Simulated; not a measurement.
# Mo4S8, r2SCAN: a self-consistent calculation at fixed positions

Program: an electronic-structure code (development build), plane waves with its own PAW datasets. The cell is strained, with displaced atoms. It was generated, and needn't be a real material.

## Input

Lengths are in Å, energies in eV and positions fractional. Keys for the starting density, mixing and convergence are left out.

```yaml
crystal:
  lattice:
    - [4.723372, 2.735832, 0.010601]
    - [-3.159932, 5.490747, 0.019607]
    - [-1.57644, 0.939075, 6.05272]
  atoms:
    - { symbol: Mo, position: [0.015967, 0.00565, 0.003702] }
    - { symbol: Mo, position: [0.968483, 0.534031, 0.999306] }
    - { symbol: Mo, position: [0.490513, 0.23021, 0.985547] }
    - { symbol: Mo, position: [0.48197, 0.739235, 0.99142] }
    - { symbol: S, position: [0.151923, 0.315473, 0.804482] }
    - { symbol: S, position: [0.125185, 0.790407, 0.754763] }
    - { symbol: S, position: [0.651547, 0.031612, 0.788678] }
    - { symbol: S, position: [0.629198, 0.56263, 0.736118] }
    - { symbol: S, position: [0.220866, 0.199767, 0.203539] }
    - { symbol: S, position: [0.245609, 0.683313, 0.274481] }
    - { symbol: S, position: [0.731478, 0.45029, 0.240863] }
    - { symbol: S, position: [0.715363, 0.951214, 0.25324] }
kpoints:
  mp_grid: { grid: [4, 3, 3], shift: [0.5, 0.0, 0.5] }
magnetization:
  spin_polarized: false
scf:
  occupations: { method: gaussian, width: 0.031 }
  lower_state_search: "off"
hamiltonian:
  pseudopotentials: { kind: paw }
  xc: r2scan
basis:
  ecutwfc: 500
```

## Result

- Free energy: -27121.8273 eV per cell, -2260.1523 eV per atom (its zero depends on the PAW datasets)
- Energy extrapolated to zero smearing: -27121.8273 eV per cell
- Valence electrons: 104
- k-points at the start of the run: 18
- Spin: not polarised

Electrons near each atom are the smooth valence density's integral over a sphere (radii in Å: Mo 1.40, S 1.32). The spheres may overlap, only waves up to 11 Å⁻¹ are summed, and the values aren't ionic charges.

| Atom | Electrons |
|---|---|
| Mo 1 | 13.35 |
| Mo 2 | 13.44 |
| Mo 3 | 13.66 |
| Mo 4 | 13.21 |
| S 5 | 6.15 |
| S 6 | 5.75 |
| S 7 | 5.89 |
| S 8 | 5.57 |
| S 9 | 5.96 |
| S 10 | 5.46 |
| S 11 | 5.70 |
| S 12 | 5.49 |

Long-wave Fourier components of the smooth valence density, as its integral over the cell times exp(-iG·r), in electrons:

| h k l | d, Å | Re | Im |
|---|---|---|---|
| 0 1 0 | 6.119 | 0.06 | 3.10 |
| 0 0 1 | 6.050 | 50.5 | 1.33 |
| 1 0 0 | 5.401 | -0.69 | -0.87 |
| 0 1 1 | 4.997 | 1.07 | -1.65 |
| 1 0 -1 | 4.355 | 0.55 | -0.64 |
| 1 1 0 | 4.133 | -1.07 | -0.46 |
| 1 -1 0 | 3.971 | 0.33 | -2.57 |
| 1 -1 -1 | 3.838 | 0.30 | -3.96 |
| 0 1 -1 | 3.834 | 2.43 | -0.91 |
| 1 0 1 | 3.767 | 0.60 | -2.69 |
| 1 1 1 | 3.519 | -4.16 | -1.70 |
| 1 1 -1 | 3.315 | -1.12 | -0.63 |
| 0 2 1 | 3.069 | -1.31 | -7.96 |
| 0 2 0 | 3.060 | 0.19 | -7.02 |

This state isn't known to be the ground state.
